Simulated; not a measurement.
# RbNbO3, a composed functional: a self-consistent calculation at fixed positions

Program: an electronic-structure code (development build), plane waves with its own PAW datasets. The cell is strained, with displaced atoms. It was generated, and needn't be a real material.

## Input

Lengths are in Å, energies in eV and positions fractional. Keys for the starting density, mixing and convergence are left out.

```yaml
crystal:
  lattice:
    - [-4.099003, 0.001665, 0.000152]
    - [0.001102, -2.98834, 3.010269]
    - [-0.001325, 2.98724, 3.009177]
  atoms:
    - { symbol: Rb, position: [0.999499, 0.041691, 0.036163] }
    - { symbol: Nb, position: [0.532637, 0.525045, 0.529958] }
    - { symbol: O, position: [0.013005, 0.558144, 0.589008] }
    - { symbol: O, position: [0.482778, 0.122094, 0.578481] }
    - { symbol: O, position: [0.493443, 0.514508, 0.056079] }
kpoints:
  mp_grid: { grid: [5, 4, 4], shift: [0.0, 0.0, 0.0] }
magnetization:
  spin_polarized: false
scf:
  occupations: { method: fermi_dirac, width: 0.0656 }
  lower_state_search: "off"
hamiltonian:
  pseudopotentials: { kind: paw }
  xc:
    exchange: { pbe: { weight: 1.0, kappa: 0.474, mu: 0.1019 } }
    correlation: pbesol
basis:
  ecutwfc: 420
```

## Result

- Free energy: -9358.6438 eV per cell, -1871.7288 eV per atom (its zero depends on the PAW datasets)
- Energy extrapolated to zero smearing: -9358.6438 eV per cell
- Valence electrons: 40
- k-points at the start of the run: 42
- Spin: not polarised

Electrons near each atom are the smooth valence density's integral over a sphere (radii in Å: Rb 1.40, Nb 1.40, O 0.95). The spheres may overlap, only waves up to 11 Å⁻¹ are summed, and the values aren't ionic charges.

| Atom | Electrons |
|---|---|
| Rb 1 | 7.52 |
| Nb 2 | 12.01 |
| O 3 | 5.65 |
| O 4 | 5.76 |
| O 5 | 5.62 |

Long-wave Fourier components of the smooth valence density, as the integral over the cell of the density times exp(-iG·r), in electrons:

| h k l | d, Å | Re | Im |
|---|---|---|---|
| 0 1 0 | 4.242 | -9.49 | -1.48 |
| 0 0 1 | 4.240 | -7.01 | 3.75 |
| 1 0 0 | 4.099 | -7.82 | 0.58 |
| 0 1 1 | 3.010 | 7.26 | -1.51 |
| 0 1 -1 | 2.988 | 6.49 | 1.02 |
| 1 -1 0 | 2.948 | 7.74 | -3.40 |
| 1 0 1 | 2.948 | 6.24 | -1.02 |
| 1 1 0 | 2.947 | 6.95 | 1.13 |
| 1 0 -1 | 2.946 | 6.04 | -0.47 |
| 1 1 1 | 2.426 | 5.22 | -6.87 |
| 1 -1 -1 | 2.426 | 4.07 | 9.04 |
| 1 -1 1 | 2.415 | 8.73 | 0.92 |
| 1 1 -1 | 2.413 | 8.92 | 1.67 |
| 0 2 0 | 2.121 | 11.5 | -8.39 |

This state isn't known to be the ground state.
